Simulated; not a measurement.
# Ti2O4, a composed functional: a self-consistent calculation at fixed positions

Program: an electronic-structure code (development build), plane waves with its own PAW datasets. The cell matches entry 1530151 of the Crystallography Open Database, at 1.000 times its volume per atom.

## Input

Lengths are in Å, energies in eV and positions fractional. Keys for the starting density, mixing and convergence are left out.

```yaml
crystal:
  lattice:
    - [-1.89, 1.89, 4.755]
    - [1.89, -1.89, 4.755]
    - [1.89, 1.89, -4.755]
  atoms:
    - { symbol: Ti, position: [0.0, 0.0, 0.0], spin: 1.0 }
    - { symbol: Ti, position: [0.75, 0.25, 0.5], spin: 1.0 }
    - { symbol: O, position: [0.1775, 0.1775, 0.0], spin: 0.0 }
    - { symbol: O, position: [0.9275, 0.4275, 0.5], spin: 0.0 }
    - { symbol: O, position: [0.5725, 0.0725, 0.5], spin: 0.0 }
    - { symbol: O, position: [0.8225, 0.8225, 0.0], spin: 0.0 }
kpoints:
  mp_grid: { grid: [3, 3, 4], shift: [0, 0, 0] }
magnetization:
  spin_polarized: true
scf:
  occupations: { method: fermi_dirac }
hamiltonian:
  pseudopotentials: { kind: paw }
  xc:
    exchange: pbe
    correlation: pbe
    exx: { coeff: 0.347, omega: 0.316 }
basis:
  ecutwfc: 420
```

## Result

The hybrid ran on the mesh above. Its free energy and density were then corrected to a 5×5×7 mesh, by adding the change that a PBE run showed between the two meshes.

- Free energy: -7271.2073 eV per cell, -1211.8679 eV per atom (its zero depends on the PAW datasets)
- Valence electrons: 48
- k-points at the start of the run: 14
- Spin: collinear, with every site's spin moment under 0.01 μB

Electrons near each atom are the smooth valence density's integral over a sphere (radii in Å: Ti 1.40, O 0.95). The spheres may overlap, only waves up to 11 Å⁻¹ are summed, and the values aren't ionic charges.

| Atom | Electrons |
|---|---|
| Ti 1 | 12.96 |
| Ti 2 | 12.96 |
| O 3 | 5.98 |
| O 4 | 5.98 |
| O 5 | 5.98 |
| O 6 | 5.98 |

Long-wave Fourier components of the smooth valence density, as its integral over the cell times exp(-iG·r), in electrons:

| h k l | d, Å | Re | Im |
|---|---|---|---|
| 1 0 -1 | 3.513 | 12.3 | -12.3 |
| 0 1 0 | 3.513 | 12.3 | -12.3 |
| 0 1 -1 | 3.513 | 12.3 | 12.3 |
| 1 0 0 | 3.513 | 12.3 | 12.3 |
| 2 1 -2 | 2.429 | -1.75 | -1.75 |
| 1 2 -2 | 2.429 | -1.75 | 1.75 |
| 1 2 -1 | 2.429 | -1.75 | -1.75 |
| 2 1 -1 | 2.429 | -1.75 | 1.75 |
| 2 2 -2 | 2.377 | 7.60 | 0.00 |
| 2 0 -1 | 2.330 | 2.28 | 0.00 |
| 0 2 -1 | 2.330 | 2.28 | 0.00 |
| 1 1 0 | 2.330 | 2.28 | 0.00 |
| 1 1 -2 | 2.330 | 2.28 | 0.00 |
| 1 -1 1 | 1.890 | 20.5 | 0.00 |

This state isn't known to be the ground state.
